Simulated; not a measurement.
# Ba2I2F, revPBE: a self-consistent calculation at fixed positions

Program: an electronic-structure code (development build), plane waves with its own PAW datasets. The cell is a crystal's, with a point defect. It was generated, and needn't be a real material.

## Input

Lengths are in Å, energies in eV and positions fractional. Keys for the starting density, mixing and convergence are left out.

```yaml
crystal:
  lattice:
    - [4.719343, -0.006575, -0.032034]
    - [-0.006575, 4.648227, 0.010846]
    - [-0.054803, 0.018555, 8.126596]
  atoms:
    - { symbol: Ba, position: [0.223679, 0.215611, 0.156938] }
    - { symbol: Ba, position: [0.770757, 0.74394, 0.833641] }
    - { symbol: I, position: [0.284534, 0.263592, 0.664818] }
    - { symbol: I, position: [0.708262, 0.697885, 0.348096] }
    - { symbol: F, position: [0.729272, 0.206618, 0.007868] }
kpoints:
  mp_grid: { grid: [4, 4, 3], shift: [0.0, 0.5, 0.5] }
magnetization:
  spin_polarized: false
scf:
  occupations: { method: cold, width: 0.018 }
  lower_state_search: "off"
hamiltonian:
  pseudopotentials: { kind: paw }
  xc: revpbe
basis:
  ecutwfc: 420
```

## Result

- Free energy: -27769.4236 eV per cell, -5553.8847 eV per atom (its zero depends on the PAW datasets)
- Energy extrapolated to zero smearing: -27769.4236 eV per cell
- Valence electrons: 61
- k-points at the start of the run: 24
- Spin: not polarised

Electrons near each atom are the smooth valence density's integral over a sphere (radii in Å: Ba 1.40, I 1.40, F 0.96). The spheres may overlap, only waves up to 11 Å⁻¹ are summed, and the values aren't ionic charges.

| Atom | Electrons |
|---|---|
| Ba 1 | 7.35 |
| Ba 2 | 7.36 |
| I 3 | 15.14 |
| I 4 | 15.14 |
| F 5 | 6.71 |

Long-wave Fourier components of the smooth valence density, as its integral over the cell times exp(-iG·r), in electrons:

| h k l | d, Å | Re | Im |
|---|---|---|---|
| 0 0 1 | 8.126 | -1.50 | 0.59 |
| 1 0 0 | 4.719 | -5.49 | 6.18 |
| 0 1 0 | 4.648 | -2.72 | -6.57 |
| 1 0 -1 | 4.105 | -8.71 | 4.84 |
| 0 0 2 | 4.063 | -8.70 | -0.08 |
| 1 0 1 | 4.057 | 15.3 | 5.28 |
| 0 1 1 | 4.043 | 16.5 | -5.40 |
| 0 1 -1 | 4.027 | -6.38 | -7.78 |
| 1 -1 0 | 3.316 | 24.0 | -2.20 |
| 1 1 0 | 3.307 | -21.9 | -1.65 |
| 1 0 -2 | 3.100 | 25.2 | 7.34 |
| 1 -1 -1 | 3.084 | -14.1 | 0.71 |
| 1 1 -1 | 3.070 | 20.2 | 5.48 |
| 0 1 2 | 3.066 | -22.3 | -7.37 |

This state isn't known to be the ground state.
